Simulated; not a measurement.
# Sn4Nb10Ge2, r2SCAN: a self-consistent calculation at fixed positions

Program: an electronic-structure code (development build), plane waves with its own PAW datasets. The cell is a known structure type with other elements put in, at an estimated volume. It was generated, and needn't be a real material.

## Input

Lengths are in Å, energies in eV and positions fractional. Keys for the starting density, mixing and convergence are left out.

```yaml
crystal:
  lattice:
    - [0.0, 0.0, 5.17827672]
    - [5.31181472, -5.31181472, 2.58913836]
    - [5.31181472, 5.31181472, -2.58913836]
  atoms:
    - { symbol: Sn, position: [0.6683, 0.5, 0.8366] }
    - { symbol: Sn, position: [0.1683, 0.1634, 0.5] }
    - { symbol: Sn, position: [0.3317, 0.5, 0.1634] }
    - { symbol: Sn, position: [0.8317, 0.8366, 0.5] }
    - { symbol: Nb, position: [0.21346, 0.85692, 0.28384] }
    - { symbol: Nb, position: [0.07038, 0.71616, 0.85692] }
    - { symbol: Nb, position: [0.78654, 0.14308, 0.71616] }
    - { symbol: Nb, position: [0.92962, 0.28384, 0.14308] }
    - { symbol: Nb, position: [0.28654, 0.28384, 0.85692] }
    - { symbol: Nb, position: [0.42962, 0.85692, 0.71616] }
    - { symbol: Nb, position: [0.71346, 0.71616, 0.14308] }
    - { symbol: Nb, position: [0.57038, 0.14308, 0.28384] }
    - { symbol: Nb, position: [0.75, 0.5, 0.5] }
    - { symbol: Nb, position: [0.25, 0.5, 0.5] }
    - { symbol: Ge, position: [0.25, 0.0, 0.0] }
    - { symbol: Ge, position: [0.75, 0.0, 0.0] }
kpoints:
  mp_grid: { grid: [4, 3, 3], shift: [0.0, 0.5, 0.5] }
magnetization:
  spin_polarized: false
scf:
  occupations: { method: fermi_dirac }
  lower_state_search: "off"
hamiltonian:
  pseudopotentials: { kind: paw }
  xc: r2scan
basis:
  ecutwfc: 500
```

## Result

- Free energy: -78401.8727 eV per cell, -4900.1170 eV per atom (its zero depends on the PAW datasets)
- Energy extrapolated to zero smearing: -78401.7226 eV per cell
- Valence electrons: 214
- k-points at the start of the run: 14
- Spin: not polarised

Electrons near each atom are the smooth valence density's integral over a sphere (radii in Å: Sn 1.40, Nb 1.40, Ge 1.40). The spheres may overlap, only waves up to 11 Å⁻¹ are summed, and the values aren't ionic charges.

| Atom | Electrons |
|---|---|
| Sn 1 | 12.64 |
| Sn 2 | 12.64 |
| Sn 3 | 12.64 |
| Sn 4 | 12.64 |
| Nb 5 | 11.31 |
| Nb 6 | 11.31 |
| Nb 7 | 11.31 |
| Nb 8 | 11.31 |
| Nb 9 | 11.31 |
| Nb 10 | 11.31 |
| Nb 11 | 11.31 |
| Nb 12 | 11.31 |
| Nb 13 | 11.48 |
| Nb 14 | 11.48 |
| Ge 15 | 13.55 |
| Ge 16 | 13.55 |

Long-wave Fourier components of the smooth valence density, as its integral over the cell times exp(-iG·r), in electrons:

| h k l | d, Å | Re | Im |
|---|---|---|---|
| 0 0 1 | 7.512 | 9.72 | 0.00 |
| 0 1 0 | 7.512 | 9.72 | 0.00 |
| 0 1 1 | 5.312 | 10.5 | 0.00 |
| 0 1 -1 | 5.312 | 10.5 | 0.00 |
| 0 0 2 | 3.756 | 10.6 | 0.00 |
| 0 2 0 | 3.756 | 10.6 | 0.00 |
| 1 0 1 | 3.501 | -9.70 | 0.00 |
| 1 0 -2 | 3.501 | 9.70 | 0.00 |
| 1 1 1 | 3.501 | 9.70 | 0.00 |
| 1 1 -2 | 3.501 | -9.71 | 0.00 |
| 1 2 0 | 3.501 | -9.70 | 0.00 |
| 1 2 -1 | 3.501 | 9.71 | 0.00 |
| 1 -1 0 | 3.501 | 9.70 | 0.00 |
| 1 -1 -1 | 3.501 | -9.70 | 0.00 |

This state isn't known to be the ground state.
